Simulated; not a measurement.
# Ba2S6Ta2, a composed functional: a self-consistent calculation at fixed positions

Program: an electronic-structure code (development build), plane waves with its own PAW datasets. The cell is a known structure type with other elements put in, at an estimated volume, with no exact symmetry. It was generated, and needn't be a real material.

## Input

Lengths are in Å, energies in eV and positions fractional. Keys for the starting density, mixing and convergence are left out.

```yaml
crystal:
  lattice:
    - [6.87276524, -0.01809542, -0.00783851]
    - [-3.45205465, 5.95046019, -0.0039973]
    - [-0.00657679, -0.00766942, 5.74922733]
  atoms:
    - { symbol: Ba, position: [0.342451, 0.68727, 0.761027] }
    - { symbol: Ba, position: [0.672934, 0.32245, 0.2464] }
    - { symbol: S, position: [0.174366, 0.343004, 0.261913] }
    - { symbol: S, position: [0.826314, 0.170296, 0.768282] }
    - { symbol: S, position: [0.670386, 0.827995, 0.242442] }
    - { symbol: S, position: [0.823865, 0.652111, 0.748272] }
    - { symbol: S, position: [0.154024, 0.825157, 0.252941] }
    - { symbol: S, position: [0.34003, 0.170234, 0.73751] }
    - { symbol: Ta, position: [0.011677, 0.990697, 0.98981] }
    - { symbol: Ta, position: [0.996893, 0.999613, 0.492457] }
kpoints:
  mp_grid: { grid: [3, 3, 3], shift: [0.0, 0.0, 0.5] }
magnetization:
  spin_polarized: false
scf:
  occupations: { method: methfessel_paxton, width: 0.0399 }
  lower_state_search: "off"
hamiltonian:
  pseudopotentials: { kind: paw }
  xc:
    exchange: { pbe: { weight: 1.0, kappa: 1.081, mu: 0.1449 } }
    correlation: pbe
basis:
  ecutwfc: 420
```

## Result

- Free energy: -36748.6608 eV per cell, -3674.8661 eV per atom (its zero depends on the PAW datasets)
- Energy extrapolated to zero smearing: -36748.6603 eV per cell
- Valence electrons: 82
- k-points at the start of the run: 14
- Spin: not polarised

Electrons near each atom are the smooth valence density's integral over a sphere (radii in Å: Ba 1.40, S 1.32, Ta 1.40). The spheres may overlap, only waves up to 11 Å⁻¹ are summed, and the values aren't ionic charges.

| Atom | Electrons |
|---|---|
| Ba 1 | 7.30 |
| Ba 2 | 7.30 |
| S 3 | 5.38 |
| S 4 | 5.37 |
| S 5 | 5.45 |
| S 6 | 5.41 |
| S 7 | 5.51 |
| S 8 | 5.44 |
| Ta 9 | 11.36 |
| Ta 10 | 11.37 |

Long-wave Fourier components of the smooth valence density, as its integral over the cell times exp(-iG·r), in electrons:

| h k l | d, Å | Re | Im |
|---|---|---|---|
| 1 -1 0 | 5.963 | 17.6 | -1.52 |
| 0 1 0 | 5.941 | 19.0 | 0.81 |
| 1 0 0 | 5.936 | 18.4 | 0.32 |
| 0 0 1 | 5.749 | 0.54 | 0.14 |
| 1 -1 -1 | 4.140 | 0.87 | -0.09 |
| 1 -1 1 | 4.137 | -2.48 | -0.79 |
| 0 1 -1 | 4.137 | 2.46 | 0.43 |
| 1 0 -1 | 4.136 | -2.44 | 1.09 |
| 0 1 1 | 4.126 | -2.26 | 1.40 |
| 1 0 1 | 4.123 | 2.01 | -0.86 |
| 1 -2 0 | 3.440 | 16.7 | -1.58 |
| 2 -1 0 | 3.436 | 16.7 | -2.13 |
| 1 1 0 | 3.424 | 16.8 | -0.08 |
| 2 -2 0 | 2.982 | 2.80 | -1.45 |

This state isn't known to be the ground state.
